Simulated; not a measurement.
# Sn2Co2O6, r2SCAN +U: a self-consistent calculation at fixed positions

Program: an electronic-structure code (development build), plane waves with its own PAW datasets. The cell is a known structure type with other elements put in, at an estimated volume. It was generated, and needn't be a real material.

## Input

Lengths are in Å, energies in eV and positions fractional. Keys for the starting density, mixing and convergence are left out.

```yaml
crystal:
  lattice:
    - [3.82919644, 0.0, 3.82919644]
    - [0.0, 3.82919644, 0.0]
    - [3.82919644, 0.0, -3.82919644]
  atoms:
    - { symbol: Sn, position: [0.0, 0.0, 0.0] }
    - { symbol: Sn, position: [0.5, 0.0, 0.5] }
    - { symbol: Co, position: [0.0, 0.5, 0.5] }
    - { symbol: Co, position: [0.5, 0.5, 0.0] }
    - { symbol: O, position: [0.25, 0.5, 0.75] }
    - { symbol: O, position: [0.75, 0.5, 0.25] }
    - { symbol: O, position: [0.0, 0.0, 0.5] }
    - { symbol: O, position: [0.5, 0.0, 0.0] }
    - { symbol: O, position: [0.25, 0.5, 0.25] }
    - { symbol: O, position: [0.75, 0.5, 0.75] }
kpoints:
  mp_grid: { grid: [4, 5, 4], shift: [0.5, 0.0, 0.5] }
magnetization:
  spin_polarized: true
scf:
  occupations: { method: fermi_dirac, width: 0.0368 }
hamiltonian:
  pseudopotentials: { kind: paw }
  xc: r2scan
  hubbard:
    projectors: all-electron-ortho-atomic
    sites: [{ species: Co, l: d, u_eff: 1.26 }]
basis:
  ecutwfc: 500
```

## Result

- Free energy: -25743.9563 eV per cell, -2574.3956 eV per atom (its zero depends on the PAW datasets)
- Energy extrapolated to zero smearing: -25743.9513 eV per cell
- Valence electrons: 98
- k-points at the start of the run: 40 (the crystal's symmetry wasn't imposed)
- Spin: collinear
- Total spin moment of the cell: about 3.7 μB

Electrons near each atom are the smooth valence density's integral over a sphere (radii in Å: Sn 1.40, Co 1.39, O 0.95). The spheres may overlap, only waves up to 11 Å⁻¹ are summed, and the values aren't ionic charges. The spin moments are the program's own, from other spheres that don't overlap.

| Atom | Electrons | Spin moment, μB |
|---|---|---|
| Sn 1 | 11.79 | -0.01 |
| Sn 2 | 11.79 | -0.01 |
| Co 3 | 17.61 | 1.82 |
| Co 4 | 17.61 | 1.82 |
| O 5 | 5.65 | -0.01 |
| O 6 | 5.65 | -0.01 |
| O 7 | 5.65 | -0.08 |
| O 8 | 5.65 | -0.08 |
| O 9 | 5.65 | -0.01 |
| O 10 | 5.65 | -0.01 |

Long-wave Fourier components of the smooth valence density, as its integral over the cell times exp(-iG·r), in electrons:

| h k l | d, Å | Re | Im |
|---|---|---|---|
| 1 0 1 | 3.829 | -18.4 | 0.00 |
| 0 1 0 | 3.829 | -18.3 | 0.00 |
| 1 0 -1 | 3.829 | -18.4 | 0.00 |
| 1 1 0 | 3.127 | 0.04 | 0.00 |
| 1 -1 0 | 3.127 | -0.04 | 0.00 |
| 0 0 2 | 2.708 | 29.7 | 0.00 |
| 1 1 1 | 2.708 | 29.8 | 0.00 |
| 1 1 -1 | 2.708 | 29.8 | 0.00 |
| 1 -1 1 | 2.708 | 29.8 | 0.00 |
| 1 -1 -1 | 2.708 | 29.8 | 0.00 |
| 2 0 0 | 2.708 | 29.8 | 0.00 |
| 0 1 2 | 2.211 | 11.9 | 0.00 |
| 0 1 -2 | 2.211 | 11.9 | 0.00 |
| 2 1 0 | 2.211 | 11.9 | 0.00 |

This state isn't known to be the ground state.
